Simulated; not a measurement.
# Na4Br8Cr2, r2SCAN: a self-consistent calculation at fixed positions

Program: an electronic-structure code (development build), plane waves with its own PAW datasets. The cell is a known structure type with other elements put in, then strained and with its atoms displaced. It was generated, and needn't be a real material.

## Input

Lengths are in Å, energies in eV and positions fractional. Keys for the starting density, mixing and convergence are left out.

```yaml
crystal:
  lattice:
    - [4.05989, -0.049834, 0.008144]
    - [-0.146573, 11.982697, 0.005155]
    - [-0.294101, 0.00688, 7.278724]
  atoms:
    - { symbol: Na, position: [0.482115, 0.196094, 0.369076] }
    - { symbol: Na, position: [0.502117, 0.688381, 0.089205] }
    - { symbol: Na, position: [0.537676, 0.834263, 0.586511] }
    - { symbol: Na, position: [0.515053, 0.316633, 0.911712] }
    - { symbol: Br, position: [0.980219, 0.202256, 0.114029] }
    - { symbol: Br, position: [0.957725, 0.686721, 0.365358] }
    - { symbol: Br, position: [0.971019, 0.789831, 0.877976] }
    - { symbol: Br, position: [0.047963, 0.303289, 0.653299] }
    - { symbol: Cr, position: [0.008907, 0.999973, 0.972186] }
    - { symbol: Cr, position: [0.052227, 0.498791, 0.493077] }
    - { symbol: Br, position: [0.439687, 0.944775, 0.267656] }
    - { symbol: Br, position: [0.596669, 0.445304, 0.238749] }
    - { symbol: Br, position: [0.502828, 0.036759, 0.760237] }
    - { symbol: Br, position: [0.437567, 0.551571, 0.768039] }
kpoints:
  mp_grid: { grid: [5, 2, 3], shift: [0.5, 0.0, 0.5] }
magnetization:
  spin_polarized: false
scf:
  occupations: { method: fermi_dirac }
  lower_state_search: "off"
hamiltonian:
  pseudopotentials: { kind: paw }
  xc: r2scan
basis:
  ecutwfc: 500
```

## Result

- Free energy: -35075.4640 eV per cell, -2505.3903 eV per atom (its zero depends on the PAW datasets)
- Energy extrapolated to zero smearing: -35075.1441 eV per cell
- Valence electrons: 120
- k-points at the start of the run: 16
- Spin: not polarised

Electrons near each atom are the smooth valence density's integral over a sphere (radii in Å: Na 1.40, Br 1.40, Cr 1.40). The spheres may overlap, only waves up to 11 Å⁻¹ are summed, and the values aren't ionic charges.

| Atom | Electrons |
|---|---|
| Na 1 | 8.24 |
| Na 2 | 8.31 |
| Na 3 | 8.29 |
| Na 4 | 8.34 |
| Br 5 | 6.19 |
| Br 6 | 6.20 |
| Br 7 | 6.18 |
| Br 8 | 6.17 |
| Cr 9 | 12.87 |
| Cr 10 | 12.89 |
| Br 11 | 6.11 |
| Br 12 | 6.12 |
| Br 13 | 6.16 |
| Br 14 | 6.13 |

Long-wave Fourier components of the smooth valence density, as its integral over the cell times exp(-iG·r), in electrons:

| h k l | d, Å | Re | Im |
|---|---|---|---|
| 0 1 0 | 11.980 | -0.54 | -0.11 |
| 0 0 1 | 7.279 | 3.48 | 0.49 |
| 0 1 1 | 6.223 | 16.7 | 1.44 |
| 0 1 -1 | 6.218 | 18.5 | -4.24 |
| 0 2 0 | 5.990 | 3.52 | 2.82 |
| 0 2 1 | 4.627 | -13.0 | 1.20 |
| 0 2 -1 | 4.623 | 7.02 | -6.64 |
| 1 0 0 | 4.056 | -6.96 | -2.01 |
| 0 3 0 | 3.993 | 2.38 | 4.23 |
| 1 -1 0 | 3.871 | 1.13 | 1.31 |
| 1 1 0 | 3.814 | -3.44 | 1.38 |
| 0 0 2 | 3.640 | 12.6 | 7.25 |
| 1 0 -1 | 3.602 | -2.25 | 0.80 |
| 0 3 1 | 3.502 | 32.9 | 0.22 |

This state isn't known to be the ground state.
